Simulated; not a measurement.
# Ho2Tl6, PBE +U: a self-consistent calculation at fixed positions

Program: an electronic-structure code (development build), plane waves with its own PAW datasets. The cell matches entry 1522648 of the Crystallography Open Database, at 1.003 times its volume per atom.

## Input

Lengths are in Å, energies in eV and positions fractional. Keys for the starting density, mixing and convergence are left out.

```yaml
crystal:
  lattice:
    - [4.67072041, 0.0, 4.67072041]
    - [0.0, 4.67072041, 0.0]
    - [4.67072041, 0.0, -4.67072041]
  atoms:
    - { symbol: Ho, position: [0.0, 0.0, 0.0], spin: 4.0 }
    - { symbol: Ho, position: [0.5, 0.0, 0.5], spin: -4.0 }
    - { symbol: Tl, position: [0.25, 0.5, 0.75], spin: 0.0 }
    - { symbol: Tl, position: [0.75, 0.5, 0.25], spin: 0.0 }
    - { symbol: Tl, position: [0.0, 0.0, 0.5], spin: 0.0 }
    - { symbol: Tl, position: [0.5, 0.0, 0.0], spin: 0.0 }
    - { symbol: Tl, position: [0.25, 0.5, 0.25], spin: 0.0 }
    - { symbol: Tl, position: [0.75, 0.5, 0.75], spin: 0.0 }
kpoints:
  mp_grid: { grid: [3, 4, 3], shift: [0.0, 0.0, 0.0] }
magnetization:
  spin_polarized: true
scf:
  occupations: { method: fermi_dirac }
hamiltonian:
  pseudopotentials: { kind: paw }
  xc: pbe
  hubbard:
    projectors: all-electron-ortho-atomic
    sites: [{ species: Ho, l: f, u_eff: 6.88 }]
basis:
  ecutwfc: 420
```

## Result

- Free energy: -91303.6492 eV per cell, -11412.9561 eV per atom (its zero depends on the PAW datasets)
- Energy extrapolated to zero smearing: -91303.5831 eV per cell
- Valence electrons: 120
- k-points at the start of the run: 19 (the crystal's symmetry wasn't imposed)
- Spin: collinear
- Total spin moment of the cell: about 0.0 μB

Electrons near each atom are the smooth valence density's integral over a sphere (radii in Å: Ho 1.40, Tl 1.40). The spheres may overlap, only waves up to 11 Å⁻¹ are summed, and the values aren't ionic charges. The spin moments are the program's own, from other spheres that don't overlap.

| Atom | Electrons | Spin moment, μB |
|---|---|---|
| Ho 1 | 18.72 | 4.11 |
| Ho 2 | 18.72 | -4.11 |
| Tl 3 | 11.35 | 0.00 |
| Tl 4 | 11.35 | 0.00 |
| Tl 5 | 11.36 | 0.00 |
| Tl 6 | 11.36 | 0.00 |
| Tl 7 | 11.35 | 0.00 |
| Tl 8 | 11.35 | 0.00 |

Long-wave Fourier components of the smooth valence density, as its integral over the cell times exp(-iG·r), in electrons:

| h k l | d, Å | Re | Im |
|---|---|---|---|
| 0 1 0 | 4.671 | 14.2 | 0.00 |
| 1 0 1 | 4.671 | 14.2 | 0.00 |
| 1 0 -1 | 4.671 | 14.2 | 0.00 |
| 0 0 2 | 3.303 | 13.1 | 0.00 |
| 1 1 1 | 3.303 | 13.0 | 0.00 |
| 1 1 -1 | 3.303 | 13.0 | 0.00 |
| 1 -1 1 | 3.303 | 13.0 | 0.00 |
| 1 -1 -1 | 3.303 | 13.0 | 0.00 |
| 2 0 0 | 3.303 | 13.0 | 0.00 |
| 0 1 2 | 2.697 | 61.0 | 0.00 |
| 0 1 -2 | 2.697 | 61.0 | 0.00 |
| 2 1 0 | 2.697 | 61.0 | 0.00 |
| 2 -1 0 | 2.697 | 61.0 | 0.00 |
| 0 2 0 | 2.335 | 51.4 | 0.00 |

A later search on this cell and these settings reached a lower state, so the state above isn't the ground state. An open f shell has many self-consistent states, and a run often ends in a higher one.
